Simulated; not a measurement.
# NiF2N2, r2SCAN: a self-consistent calculation at fixed positions

Program: an electronic-structure code (development build), plane waves with its own PAW datasets. The cell is a known structure type with other elements put in, then strained and with its atoms displaced. It was generated, and needn't be a real material.

## Input

Lengths are in Å, energies in eV and positions fractional. Keys for the starting density, mixing and convergence are left out.

```yaml
crystal:
  lattice:
    - [0.00155, 2.938325, -0.00182]
    - [2.937525, 0.00155, 0.000112]
    - [1.469347, 1.473044, -5.026318]
  atoms:
    - { symbol: Ni, position: [0.009601, 0.976638, 0.006413] }
    - { symbol: F, position: [0.275131, 0.336824, 0.303588] }
    - { symbol: F, position: [0.670315, 0.67577, 0.693877] }
    - { symbol: "N", position: [0.130736, 0.160178, 0.71043] }
    - { symbol: "N", position: [0.894597, 0.879222, 0.307837] }
kpoints:
  mp_grid: { grid: [6, 6, 4], shift: [0.5, 0.5, 0.0] }
magnetization:
  spin_polarized: true
scf:
  occupations: { method: cold, width: 0.0449 }
hamiltonian:
  pseudopotentials: { kind: paw }
  xc: r2scan
basis:
  ecutwfc: 500
```

## Result

- Free energy: -8218.7675 eV per cell, -1643.7535 eV per atom (its zero depends on the PAW datasets)
- Energy extrapolated to zero smearing: -8218.7673 eV per cell
- Valence electrons: 42
- k-points at the start of the run: 72
- Spin: collinear
- Total spin moment of the cell: about 2.4 μB

Electrons near each atom are the smooth valence density's integral over a sphere (radii in Å: Ni 1.38, F 0.96, N 1.02). The spheres may overlap, only waves up to 11 Å⁻¹ are summed, and the values aren't ionic charges. The spin moments are the program's own, from other spheres that don't overlap.

| Atom | Electrons | Spin moment, μB |
|---|---|---|
| Ni 1 | 19.75 | -0.10 |
| F 2 | 6.64 | 0.24 |
| F 3 | 6.62 | 0.27 |
| N 4 | 4.93 | 0.54 |
| N 5 | 4.89 | 0.69 |

Long-wave Fourier components of the smooth valence density, as its integral over the cell times exp(-iG·r), in electrons:

| h k l | d, Å | Re | Im |
|---|---|---|---|
| 0 0 1 | 5.026 | 9.11 | -0.49 |
| 1 0 1 | 2.821 | 7.67 | -3.07 |
| 0 1 0 | 2.820 | 11.8 | 1.61 |
| 0 1 1 | 2.820 | 9.49 | 0.98 |
| 1 0 0 | 2.819 | 14.2 | -1.70 |
| 0 0 2 | 2.513 | 0.41 | -0.62 |
| 1 0 2 | 2.210 | 14.0 | 0.63 |
| 0 1 -1 | 2.209 | 15.5 | 1.94 |
| 0 1 2 | 2.209 | 15.1 | 1.52 |
| 1 0 -1 | 2.208 | 16.0 | 1.26 |
| 1 1 1 | 2.079 | 22.4 | 0.50 |
| 1 -1 0 | 2.076 | 22.7 | -0.31 |
| 1 1 2 | 1.921 | 8.66 | 0.62 |
| 1 1 0 | 1.920 | 4.85 | 0.30 |

This state isn't known to be the ground state.
